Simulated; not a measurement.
# Te2Ho2, PBE: a self-consistent calculation at fixed positions

Program: an electronic-structure code (development build), plane waves with its own PAW datasets. The cell matches entry 1539383 of the Crystallography Open Database, at 1.025 times its volume per atom.

## Input

Lengths are in Å, energies in eV and positions fractional. Keys for the starting density, mixing and convergence are left out.

```yaml
crystal:
  lattice:
    - [3.07057957, 3.07057957, 6.14115913]
    - [-3.07057957, 3.07057957, 0.0]
    - [3.07057957, 3.07057957, 0.0]
  atoms:
    - { symbol: Te, position: [0.0, 0.5, 0.5] }
    - { symbol: Te, position: [0.5, 0.0, 0.5] }
    - { symbol: Ho, position: [0.0, 0.0, 0.0], spin: 4.0 }
    - { symbol: Ho, position: [0.5, 0.5, 0.0], spin: -4.0 }
kpoints:
  mp_grid: { grid: [3, 4, 5], shift: [0.0, 0.0, 0.5] }
magnetization:
  spin_polarized: true
scf:
  occupations: { method: fermi_dirac }
hamiltonian:
  pseudopotentials: { kind: paw }
  xc: pbe
basis:
  ecutwfc: 420
```

## Result

- Free energy: -36604.7155 eV per cell, -9151.1789 eV per atom (its zero depends on the PAW datasets)
- Energy extrapolated to zero smearing: -36604.6105 eV per cell
- Valence electrons: 74
- k-points at the start of the run: 31 (the crystal's symmetry wasn't imposed)
- Spin: collinear
- Total spin moment of the cell: about 0.0 μB

Electrons near each atom are the smooth valence density's integral over a sphere (radii in Å: Te 1.40, Ho 1.40). The spheres may overlap, only waves up to 11 Å⁻¹ are summed, and the values aren't ionic charges. The spin moments are the program's own, from other spheres that don't overlap.

| Atom | Electrons | Spin moment, μB |
|---|---|---|
| Te 1 | 14.30 | -0.01 |
| Te 2 | 14.30 | 0.01 |
| Ho 3 | 18.94 | 3.36 |
| Ho 4 | 18.94 | -3.36 |

Long-wave Fourier components of the smooth valence density, as its integral over the cell times exp(-iG·r), in electrons:

| h k l | d, Å | Re | Im |
|---|---|---|---|
| 0 0 1 | 3.546 | 8.46 | 0.00 |
| 1 1 0 | 3.546 | 8.47 | 0.00 |
| 1 -1 0 | 3.546 | 8.47 | 0.00 |
| 2 0 1 | 3.546 | 8.46 | 0.00 |
| 1 1 1 | 3.071 | 46.8 | 0.00 |
| 1 -1 1 | 3.071 | 46.8 | 0.00 |
| 2 0 0 | 3.071 | 46.8 | 0.00 |
| 0 2 0 | 2.171 | 34.0 | 0.00 |
| 2 0 2 | 2.171 | 34.0 | 0.00 |
| 1 1 -1 | 2.171 | 34.0 | 0.00 |
| 1 -1 -1 | 2.171 | 34.0 | 0.00 |
| 3 1 1 | 2.171 | 34.0 | 0.00 |
| 3 -1 1 | 2.171 | 34.0 | 0.00 |
| 0 2 1 | 1.852 | 6.51 | 0.00 |

This state isn't known to be the ground state. An open f shell has many self-consistent states, and a run often ends in a higher one.
